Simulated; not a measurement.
# NSiC, Hartree-Fock: a self-consistent calculation at fixed positions

Program: an electronic-structure code (development build), plane waves with its own PAW datasets. The cell is strained, with displaced atoms. It was generated, and needn't be a real material.

## Input

Lengths are in Å, energies in eV and positions fractional. Keys for the starting density, mixing and convergence are left out.

```yaml
crystal:
  lattice:
    - [0.000417, 2.121307, 2.124228]
    - [2.122067, 0.004365, 2.12028]
    - [2.130245, 2.125538, -0.003813]
  atoms:
    - { symbol: "N", position: [0.273073, 0.249707, 0.226261] }
    - { symbol: Si, position: [0.016133, 0.907127, 0.995618] }
    - { symbol: C, position: [0.708442, 0.768349, 0.756287] }
kpoints:
  mp_grid: { grid: [5, 5, 5], shift: [0, 0, 0] }
magnetization:
  spin_polarized: false
scf:
  occupations: { method: fermi_dirac }
hamiltonian:
  pseudopotentials: { kind: paw }
  xc: hf
basis:
  ecutwfc: 420
```

## Result

The hybrid ran on the mesh above. Its free energy and density were then corrected to a 7×7×7 mesh, by adding the change that a PBE run showed between the two meshes.

- Free energy: -1233.8354 eV per cell, -411.2785 eV per atom (its zero depends on the PAW datasets)
- Valence electrons: 13
- k-points at the start of the run: 63
- Spin: not polarised

Electrons near each atom are the smooth valence density's integral over a sphere (radii in Å: N 1.02, Si 1.40, C 1.06). The spheres may overlap, only waves up to 11 Å⁻¹ are summed, and the values aren't ionic charges.

| Atom | Electrons |
|---|---|
| N 1 | 5.42 |
| Si 2 | 7.20 |
| C 3 | 4.47 |

Long-wave Fourier components of the smooth valence density, as its integral over the cell times exp(-iG·r), in electrons:

| h k l | d, Å | Re | Im |
|---|---|---|---|
| 0 0 1 | 2.459 | 1.06 | -0.90 |
| 1 1 1 | 2.453 | 0.63 | 1.27 |
| 1 0 0 | 2.452 | -0.33 | -1.10 |
| 0 1 0 | 2.446 | 0.69 | -0.42 |
| 0 1 1 | 2.126 | -3.77 | 0.14 |
| 1 1 0 | 2.124 | -3.74 | 0.30 |
| 1 0 1 | 2.121 | -3.69 | -0.44 |
| 1 0 -1 | 1.505 | 1.19 | -0.14 |
| 1 1 2 | 1.505 | 1.39 | 0.11 |
| 2 1 1 | 1.501 | 1.14 | -0.11 |
| 0 1 -1 | 1.501 | 1.61 | -0.32 |
| 1 2 1 | 1.500 | 1.64 | -0.18 |
| 1 -1 0 | 1.499 | 1.38 | 0.21 |
| 0 1 2 | 1.284 | -0.53 | 0.51 |

This state isn't known to be the ground state.
